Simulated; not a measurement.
# Co8C4In2Nd6N2, PBE: a self-consistent calculation at fixed positions

Program: an electronic-structure code (development build), plane waves with its own PAW datasets. The cell is a stack of two films. It was generated, and needn't be a real material.

## Input

Lengths are in Å, energies in eV and positions fractional. Keys for the starting density, mixing and convergence are left out.

```yaml
crystal:
  lattice:
    - [4.729982, -0.130064, 0.00829]
    - [0.131118, -4.780269, 0.05631]
    - [0.030536, -0.20574, 17.330357]
  atoms:
    - { symbol: Co, position: [0.862291, 0.173522, 0.110168] }
    - { symbol: Co, position: [0.823504, 0.184552, 0.259233] }
    - { symbol: Co, position: [0.344126, 0.929614, 0.03755] }
    - { symbol: Co, position: [0.346243, 0.964653, 0.186055] }
    - { symbol: Co, position: [0.320546, 0.487545, 0.11688] }
    - { symbol: Co, position: [0.345152, 0.438169, 0.256914] }
    - { symbol: Co, position: [0.862035, 0.653647, 0.038277] }
    - { symbol: Co, position: [0.829184, 0.658415, 0.192419] }
    - { symbol: C, position: [0.581021, 0.86234, 0.114282] }
    - { symbol: C, position: [0.596157, 0.824592, 0.256221] }
    - { symbol: C, position: [0.113303, 0.320432, 0.03656] }
    - { symbol: C, position: [0.079636, 0.311292, 0.185885] }
    - { symbol: In, position: [0.680941, 0.07974, 0.412415] }
    - { symbol: In, position: [0.725548, 0.075424, 0.736977] }
    - { symbol: Nd, position: [0.710359, 0.606968, 0.568376] }
    - { symbol: Nd, position: [0.67413, 0.607866, 0.896492] }
    - { symbol: Nd, position: [0.186147, 0.587749, 0.396281] }
    - { symbol: Nd, position: [0.235387, 0.610815, 0.727341] }
    - { symbol: Nd, position: [0.216956, 0.068467, 0.56571] }
    - { symbol: Nd, position: [0.22825, 0.094617, 0.895405] }
    - { symbol: "N", position: [0.20139, 0.602558, 0.572233] }
    - { symbol: "N", position: [0.192266, 0.616489, 0.894802] }
kpoints:
  mp_grid: { grid: [4, 4, 1], shift: [0.5, 0.5, 0.0] }
magnetization:
  spin_polarized: false
scf:
  occupations: { method: fermi_dirac }
  lower_state_search: "off"
hamiltonian:
  pseudopotentials: { kind: paw }
  xc: pbe
basis:
  ecutwfc: 420
```

## Result

- Free energy: -97952.4389 eV per cell, -4452.3836 eV per atom (its zero depends on the PAW datasets)
- Energy extrapolated to zero smearing: -97950.6265 eV per cell
- Valence electrons: 272
- k-points at the start of the run: 8
- Spin: not polarised

Electrons near each atom are the smooth valence density's integral over a sphere (radii in Å: Co 1.39, C 1.06, In 1.40, Nd 1.40, N 1.02). The spheres may overlap, only waves up to 11 Å⁻¹ are summed, and the values aren't ionic charges.

| Atom | Electrons |
|---|---|
| Co 1 | 17.31 |
| Co 2 | 16.91 |
| Co 3 | 17.16 |
| Co 4 | 17.70 |
| Co 5 | 17.24 |
| Co 6 | 16.91 |
| Co 7 | 16.89 |
| Co 8 | 17.43 |
| C 9 | 4.20 |
| C 10 | 3.90 |
| C 11 | 3.76 |
| C 12 | 4.23 |
| In 13 | 11.47 |
| In 14 | 11.48 |
| Nd 15 | 11.67 |
| Nd 16 | 11.74 |
| Nd 17 | 11.52 |
| Nd 18 | 11.50 |
| Nd 19 | 11.69 |
| Nd 20 | 11.74 |
| N 21 | 4.83 |
| N 22 | 4.77 |

Long-wave Fourier components of the smooth valence density, as its integral over the cell times exp(-iG·r), in electrons:

| h k l | d, Å | Re | Im |
|---|---|---|---|
| 0 0 1 | 17.327 | 48.7 | -61.6 |
| 0 0 2 | 8.663 | -12.6 | -50.5 |
| 0 0 3 | 5.776 | -24.3 | 4.84 |
| 0 1 0 | 4.774 | -6.38 | 10.5 |
| 1 0 0 | 4.725 | -0.59 | -10.5 |
| 0 1 1 | 4.630 | -12.6 | 14.1 |
| 0 1 -1 | 4.575 | 14.5 | 5.47 |
| 1 0 1 | 4.561 | 7.82 | -3.80 |
| 1 0 -1 | 4.555 | -1.70 | -5.03 |
| 0 0 4 | 4.332 | 1.16 | -0.04 |
| 0 1 2 | 4.223 | 10.9 | 19.3 |
| 1 0 2 | 4.152 | 3.96 | -12.6 |
| 1 0 -2 | 4.144 | 9.33 | -2.42 |
| 0 1 -2 | 4.140 | -1.89 | 19.7 |

This state isn't known to be the ground state.
